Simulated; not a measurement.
# Co4Sn4Dy4, LDA: a self-consistent calculation at fixed positions

Program: an electronic-structure code (development build), plane waves with its own PAW datasets. The cell is a slab in vacuum. It was generated, and needn't be a real material.

## Input

Lengths are in Å, energies in eV and positions fractional. Keys for the starting density, mixing and convergence are left out.

```yaml
crystal:
  lattice:
    - [7.384425, 0.0, 0.0]
    - [0.164229, -8.843365, 0.0]
    - [0.0, 0.0, 20.5351573]
  atoms:
    - { symbol: Co, position: [0.588027, 0.883757, 0.58141077] }
    - { symbol: Co, position: [0.063883, 0.157709, 0.51734299] }
    - { symbol: Co, position: [0.931171, 0.550736, 0.48906123] }
    - { symbol: Co, position: [0.41656, 0.819715, 0.4264743] }
    - { symbol: Sn, position: [0.579258, 0.67158, 0.51825902] }
    - { symbol: Sn, position: [0.078267, 0.393072, 0.58607573] }
    - { symbol: Sn, position: [0.932325, 0.316878, 0.41392427] }
    - { symbol: Sn, position: [0.420859, 0.045016, 0.48205299] }
    - { symbol: Dy, position: [0.216874, 0.806586, 0.55155856] }
    - { symbol: Dy, position: [0.724177, 0.260724, 0.54815924] }
    - { symbol: Dy, position: [0.304373, 0.447718, 0.45338561] }
    - { symbol: Dy, position: [0.801837, 0.922529, 0.45162955] }
kpoints:
  mp_grid: { grid: [3, 2, 1], shift: [0.0, 0.0, 0.0] }
magnetization:
  spin_polarized: false
scf:
  occupations: { method: fermi_dirac }
  lower_state_search: "off"
hamiltonian:
  pseudopotentials: { kind: paw }
  xc: lda
efield:
  axis: 3
  dipole_correction: true
basis:
  ecutwfc: 420
```

## Result

- Free energy: -85308.9903 eV per cell, -7109.0825 eV per atom (its zero depends on the PAW datasets)
- Energy extrapolated to zero smearing: -85307.2102 eV per cell
- Valence electrons: 204
- k-points at the start of the run: 4
- Spin: not polarised

Electrons near each atom are the smooth valence density's integral over a sphere (radii in Å: Co 1.39, Sn 1.40, Dy 1.40). The spheres may overlap, only waves up to 11 Å⁻¹ are summed, and the values aren't ionic charges.

| Atom | Electrons |
|---|---|
| Co 1 | 16.47 |
| Co 2 | 16.44 |
| Co 3 | 16.36 |
| Co 4 | 16.52 |
| Sn 5 | 12.50 |
| Sn 6 | 12.30 |
| Sn 7 | 12.26 |
| Sn 8 | 12.44 |
| Dy 9 | 17.88 |
| Dy 10 | 17.90 |
| Dy 11 | 17.84 |
| Dy 12 | 17.86 |

Long-wave Fourier components of the smooth valence density, as the integral over the cell of the density times exp(-iG·r), in electrons:

| h k l | d, Å | Re | Im |
|---|---|---|---|
| 0 0 1 | 20.535 | -190 | 2.01 |
| 0 0 2 | 10.268 | 152 | -3.22 |
| 0 1 0 | 8.843 | 7.44 | 6.57 |
| 0 1 1 | 8.122 | -6.76 | -4.22 |
| 0 1 -1 | 8.122 | -7.32 | -8.45 |
| 1 0 0 | 7.383 | 2.90 | 0.35 |
| 1 0 1 | 6.948 | -4.44 | -0.07 |
| 1 0 -1 | 6.948 | -1.15 | -0.53 |
| 0 0 3 | 6.845 | -100 | 3.18 |
| 0 1 2 | 6.701 | 4.50 | 1.36 |
| 0 1 -2 | 6.701 | 6.84 | 9.30 |
| 1 0 2 | 5.994 | 6.23 | -0.68 |
| 1 0 -2 | 5.994 | -0.49 | 1.05 |
| 1 1 0 | 5.720 | -18.7 | -30.9 |

This state isn't known to be the ground state. Spin polarisation was switched off, and a magnetic state may lie much lower.
